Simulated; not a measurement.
# CsSnFe4S6, BLYP: a self-consistent calculation at fixed positions

Program: an electronic-structure code (development build), plane waves with its own PAW datasets. The cell is a crystal's, with a point defect. It was generated, and needn't be a real material.

## Input

Lengths are in Å, energies in eV and positions fractional. Keys for the starting density, mixing and convergence are left out.

```yaml
crystal:
  lattice:
    - [4.748858, 5.764325, 0.002538]
    - [4.752571, -5.767376, -0.001362]
    - [-0.000677, -0.001846, -5.46404]
  atoms:
    - { symbol: Cs, position: [0.680466, 0.34516, 0.763824] }
    - { symbol: Sn, position: [0.342115, 0.635391, 0.282685] }
    - { symbol: Fe, position: [0.886532, 0.858241, 0.011721] }
    - { symbol: Fe, position: [0.136743, 0.134902, 0.530866] }
    - { symbol: Fe, position: [0.133672, 0.134321, 0.983799] }
    - { symbol: Fe, position: [0.849505, 0.883752, 0.484835] }
    - { symbol: S, position: [0.104514, 0.877597, 0.781807] }
    - { symbol: S, position: [0.88618, 0.154269, 0.187269] }
    - { symbol: S, position: [0.622412, 0.851128, 0.744656] }
    - { symbol: S, position: [0.390834, 0.132392, 0.311494] }
    - { symbol: S, position: [0.874434, 0.615263, 0.219659] }
    - { symbol: S, position: [0.142927, 0.41205, 0.758538] }
kpoints:
  mp_grid: { grid: [3, 3, 4], shift: [0.5, 0.5, 0.0] }
magnetization:
  spin_polarized: false
scf:
  occupations: { method: fermi_dirac, width: 0.0972 }
  lower_state_search: "off"
hamiltonian:
  pseudopotentials: { kind: paw }
  xc: blyp
basis:
  ecutwfc: 420
```

## Result

- Free energy: -35124.9061 eV per cell, -2927.0755 eV per atom (its zero depends on the PAW datasets)
- Energy extrapolated to zero smearing: -35124.6922 eV per cell
- Valence electrons: 123
- k-points at the start of the run: 19
- Spin: not polarised

Electrons near each atom are the smooth valence density's integral over a sphere (radii in Å: Cs 1.40, Sn 1.40, Fe 1.40, S 1.32). The spheres may overlap, only waves up to 11 Å⁻¹ are summed, and the values aren't ionic charges.

| Atom | Electrons |
|---|---|
| Cs 1 | 6.70 |
| Sn 2 | 11.81 |
| Fe 3 | 16.21 |
| Fe 4 | 15.68 |
| Fe 5 | 15.91 |
| Fe 6 | 15.60 |
| S 7 | 5.61 |
| S 8 | 5.32 |
| S 9 | 5.24 |
| S 10 | 5.18 |
| S 11 | 5.29 |
| S 12 | 5.18 |

Long-wave Fourier components of the smooth valence density, as its integral over the cell times exp(-iG·r), in electrons:

| h k l | d, Å | Re | Im |
|---|---|---|---|
| 0 1 0 | 7.335 | 33.1 | 2.88 |
| 1 0 0 | 7.331 | 37.2 | -4.14 |
| 1 -1 0 | 5.766 | 50.3 | 5.97 |
| 0 0 1 | 5.464 | 0.37 | -2.38 |
| 1 1 0 | 4.751 | 2.06 | 1.27 |
| 0 1 1 | 4.382 | 8.61 | 5.06 |
| 1 0 -1 | 4.382 | 10.1 | -2.55 |
| 0 1 -1 | 4.381 | -9.94 | -4.72 |
| 1 0 1 | 4.380 | 4.71 | 6.39 |
| 1 -1 -1 | 3.967 | -5.04 | -8.93 |
| 1 -1 1 | 3.965 | 6.21 | -2.37 |
| 0 2 0 | 3.668 | -7.41 | -5.78 |
| 2 0 0 | 3.665 | -10.4 | 4.88 |
| 1 1 -1 | 3.586 | -4.03 | 4.21 |

This state isn't known to be the ground state.
